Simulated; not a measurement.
# H4Mn2Ni2, PBEsol: a self-consistent calculation at fixed positions

Program: an electronic-structure code (development build), plane waves with its own PAW datasets. The cell is a known structure type with other elements put in, at an estimated volume. It was generated, and needn't be a real material.

## Input

Lengths are in Å, energies in eV and positions fractional. Keys for the starting density, mixing and convergence are left out.

```yaml
crystal:
  lattice:
    - [4.62409361, 0.0, 0.0]
    - [-0.56621575, 4.57841286, 0.0]
    - [0.0, 0.0, 2.78447426]
  atoms:
    - { symbol: H, position: [0.0, 0.0, 0.0] }
    - { symbol: Mn, position: [0.274, 0.231, 0.5], spin: 4.5, spin_axis: [-0.75088, -0.65162, -0.10757] }
    - { symbol: Mn, position: [0.726, 0.769, 0.5], spin: 4.5, spin_axis: [-0.36986, -0.73248, 0.57156] }
    - { symbol: H, position: [0.5, 0.0, 0.0] }
    - { symbol: H, position: [0.0, 0.5, 0.5] }
    - { symbol: H, position: [0.5, 0.5, 0.0] }
    - { symbol: Ni, position: [0.2, 0.736, 0.0], spin: 2, spin_axis: [-0.95008, -0.30987, -0.03649] }
    - { symbol: Ni, position: [0.8, 0.264, 0.0], spin: 2, spin_axis: [-0.09017, -0.76157, -0.64178] }
kpoints:
  mp_grid: { grid: [4, 4, 6], shift: [0.5, 0.5, 0.5] }
magnetization:
  noncollinear: true
  spin_orbit: false
scf:
  occupations: { method: fermi_dirac }
hamiltonian:
  pseudopotentials: { kind: paw }
  xc: pbesol
basis:
  ecutwfc: 420
```

## Result

- Free energy: -19410.1460 eV per cell, -2426.2683 eV per atom (its zero depends on the PAW datasets)
- Energy extrapolated to zero smearing: -19410.0766 eV per cell
- Valence electrons: 70
- k-points at the start of the run: 48
- Spin: spinor wavefunctions
- Total spin moment of the cell: about (-4.3, -5.3, 1.6) μB

Electrons near each atom are the smooth valence density's integral over a sphere (radii in Å: H 0.66, Mn 1.40, Ni 1.38). The spheres may overlap, only waves up to 11 Å⁻¹ are summed, and the values aren't ionic charges. The spin moments are the program's own, under a smooth weight round each atom that overlaps its neighbours', so an atom can show some of a neighbour's spin and they needn't add up to the total.

| Atom | Electrons | Spin moment (x, y, z), μB |
|---|---|---|
| H 1 | 0.72 | -0.26, -0.31, 0.09 |
| Mn 2 | 14.53 | -1.82, -2.23, 0.64 |
| Mn 3 | 14.53 | -1.80, -2.23, 0.67 |
| H 4 | 0.67 | -0.22, -0.27, 0.08 |
| H 5 | 0.66 | -0.26, -0.32, 0.09 |
| H 6 | 0.64 | -0.25, -0.30, 0.09 |
| Ni 7 | 18.03 | -0.22, -0.27, 0.08 |
| Ni 8 | 18.03 | -0.22, -0.27, 0.08 |

Long-wave Fourier components of the smooth valence density, as its integral over the cell times exp(-iG·r), in electrons:

| h k l | d, Å | Re | Im |
|---|---|---|---|
| 1 0 0 | 4.589 | 6.01 | 0.00 |
| 0 1 0 | 4.578 | 0.24 | 0.00 |
| 1 -1 0 | 3.461 | -6.56 | 0.00 |
| 1 1 0 | 3.059 | 4.30 | 0.00 |
| 0 0 1 | 2.784 | 7.60 | 0.00 |
| 1 0 1 | 2.381 | 9.02 | 0.00 |
| 1 0 -1 | 2.381 | 9.02 | 0.00 |
| 0 1 1 | 2.379 | -3.17 | 0.00 |
| 0 1 -1 | 2.379 | -3.17 | 0.00 |
| 2 0 0 | 2.295 | -33.2 | 0.00 |
| 0 2 0 | 2.289 | -37.5 | 0.00 |
| 1 -1 1 | 2.169 | -36.5 | 0.00 |
| 1 -1 -1 | 2.169 | -36.5 | 0.00 |
| 2 -1 0 | 2.160 | -18.0 | 0.00 |

This state isn't known to be the ground state.
